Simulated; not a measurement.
# Br2H, r2SCAN: a self-consistent calculation at fixed positions

Program: an electronic-structure code (development build), plane waves with its own PAW datasets. The cell is a known structure type with other elements put in, at an estimated volume. It was generated, and needn't be a real material.

## Input

Lengths are in Å, energies in eV and positions fractional. Keys for the starting density, mixing and convergence are left out.

```yaml
crystal:
  lattice:
    - [3.477457, 0.0, 0.0]
    - [-1.738728, 3.01157, 0.0]
    - [0.0, 0.0, 6.220901]
  atoms:
    - { symbol: Br, position: [0.3333, 0.6667, 0.25] }
    - { symbol: Br, position: [0.6667, 0.3333, 0.75] }
    - { symbol: H, position: [0.0, 0.0, 0.0] }
kpoints:
  mp_grid: { grid: [6, 6, 3], shift: [0.0, 0.0, 0.5] }
magnetization:
  spin_polarized: false
scf:
  occupations: { method: cold, width: 0.1069 }
  lower_state_search: "off"
hamiltonian:
  pseudopotentials: { kind: paw }
  xc: r2scan
basis:
  ecutwfc: 500
```

## Result

- Free energy: -5599.0995 eV per cell, -1866.3665 eV per atom (its zero depends on the PAW datasets)
- Energy extrapolated to zero smearing: -5599.0998 eV per cell
- Valence electrons: 15
- k-points at the start of the run: 34
- Spin: not polarised

Electrons near each atom are the smooth valence density's integral over a sphere (radii in Å: Br 1.40, H 0.66). The spheres may overlap, only waves up to 11 Å⁻¹ are summed, and the values aren't ionic charges.

| Atom | Electrons |
|---|---|
| Br 1 | 5.82 |
| Br 2 | 5.82 |
| H 3 | 0.33 |

Long-wave Fourier components of the smooth valence density, as its integral over the cell times exp(-iG·r), in electrons:

| h k l | d, Å | Re | Im |
|---|---|---|---|
| 0 0 1 | 6.221 | 0.81 | 0.00 |
| 0 0 2 | 3.111 | -5.36 | 0.00 |
| 0 1 0 | 3.012 | -2.36 | 0.00 |
| 1 0 0 | 3.012 | -2.36 | 0.00 |
| 1 -1 0 | 3.012 | -2.37 | 0.00 |
| 0 1 1 | 2.711 | 4.32 | 0.00 |
| 0 1 -1 | 2.711 | -3.53 | 0.00 |
| 1 0 1 | 2.711 | -3.53 | 0.00 |
| 1 0 -1 | 2.711 | 4.32 | 0.00 |
| 1 -1 1 | 2.711 | 4.31 | 0.00 |
| 1 -1 -1 | 2.711 | -3.53 | 0.00 |
| 0 1 2 | 2.164 | 1.37 | 0.00 |
| 0 1 -2 | 2.164 | 1.34 | 0.00 |
| 1 0 2 | 2.164 | 1.34 | 0.00 |

This state isn't known to be the ground state.
